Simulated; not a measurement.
# Co4B4Ho2, PBE: a self-consistent calculation at fixed positions

Program: an electronic-structure code (development build), plane waves with its own PAW datasets. The cell is a slab in vacuum. It was generated, and needn't be a real material.

## Input

Lengths are in Å, energies in eV and positions fractional. Keys for the starting density, mixing and convergence are left out.

```yaml
crystal:
  lattice:
    - [3.552585, 0.0, 0.0]
    - [0.179146, 3.598921, 0.0]
    - [0.0, 0.0, 19.62551]
  atoms:
    - { symbol: Co, position: [0.111074, 0.469417, 0.147608] }
    - { symbol: Co, position: [0.703392, 0.087614, 0.390571] }
    - { symbol: Co, position: [0.602937, 0.940413, 0.149056] }
    - { symbol: Co, position: [0.176842, 0.533275, 0.374369] }
    - { symbol: B, position: [0.588227, 0.443766, 0.082104] }
    - { symbol: B, position: [0.194449, 0.00377, 0.318554] }
    - { symbol: B, position: [0.180742, 0.013813, 0.210391] }
    - { symbol: B, position: [0.65964, 0.55068, 0.446767] }
    - { symbol: Ho, position: [0.073064, 0.918, 0.026494] }
    - { symbol: Ho, position: [0.617566, 0.533417, 0.275905] }
kpoints:
  mp_grid: { grid: [5, 5, 1], shift: [0.0, 0.5, 0.0] }
magnetization:
  spin_polarized: false
scf:
  occupations: { method: fermi_dirac }
  lower_state_search: "off"
hamiltonian:
  pseudopotentials: { kind: paw }
  xc: pbe
basis:
  ecutwfc: 420
```

## Result

- Free energy: -43761.0021 eV per cell, -4376.1002 eV per atom (its zero depends on the PAW datasets)
- Energy extrapolated to zero smearing: -43760.2474 eV per cell
- Valence electrons: 122
- k-points at the start of the run: 13
- Spin: not polarised

Electrons near each atom are the smooth valence density's integral over a sphere (radii in Å: Co 1.39, B 1.15, Ho 1.40). The spheres may overlap, only waves up to 11 Å⁻¹ are summed, and the values aren't ionic charges.

| Atom | Electrons |
|---|---|
| Co 1 | 17.04 |
| Co 2 | 16.95 |
| Co 3 | 17.09 |
| Co 4 | 17.13 |
| B 5 | 2.71 |
| B 6 | 2.88 |
| B 7 | 2.86 |
| B 8 | 2.44 |
| Ho 9 | 18.97 |
| Ho 10 | 19.24 |

Long-wave Fourier components of the smooth valence density, as its integral over the cell times exp(-iG·r), in electrons:

| h k l | d, Å | Re | Im |
|---|---|---|---|
| 0 0 1 | 19.625 | 11.5 | -81.6 |
| 0 0 2 | 9.813 | -7.16 | 0.92 |
| 0 0 3 | 6.542 | 13.7 | -30.4 |
| 0 0 4 | 4.906 | -26.2 | 0.44 |
| 0 0 5 | 3.925 | 19.7 | 17.3 |
| 0 1 0 | 3.599 | -3.90 | 8.36 |
| 1 0 0 | 3.548 | 2.84 | 2.82 |
| 0 1 1 | 3.540 | 18.2 | 23.7 |
| 0 1 -1 | 3.540 | 11.3 | -2.37 |
| 1 0 1 | 3.492 | 18.9 | -2.99 |
| 1 0 -1 | 3.492 | 7.01 | -17.2 |
| 0 1 2 | 3.379 | 30.4 | -7.19 |
| 0 1 -2 | 3.379 | 16.6 | 11.1 |
| 1 0 2 | 3.337 | 13.7 | -13.6 |

This state isn't known to be the ground state.
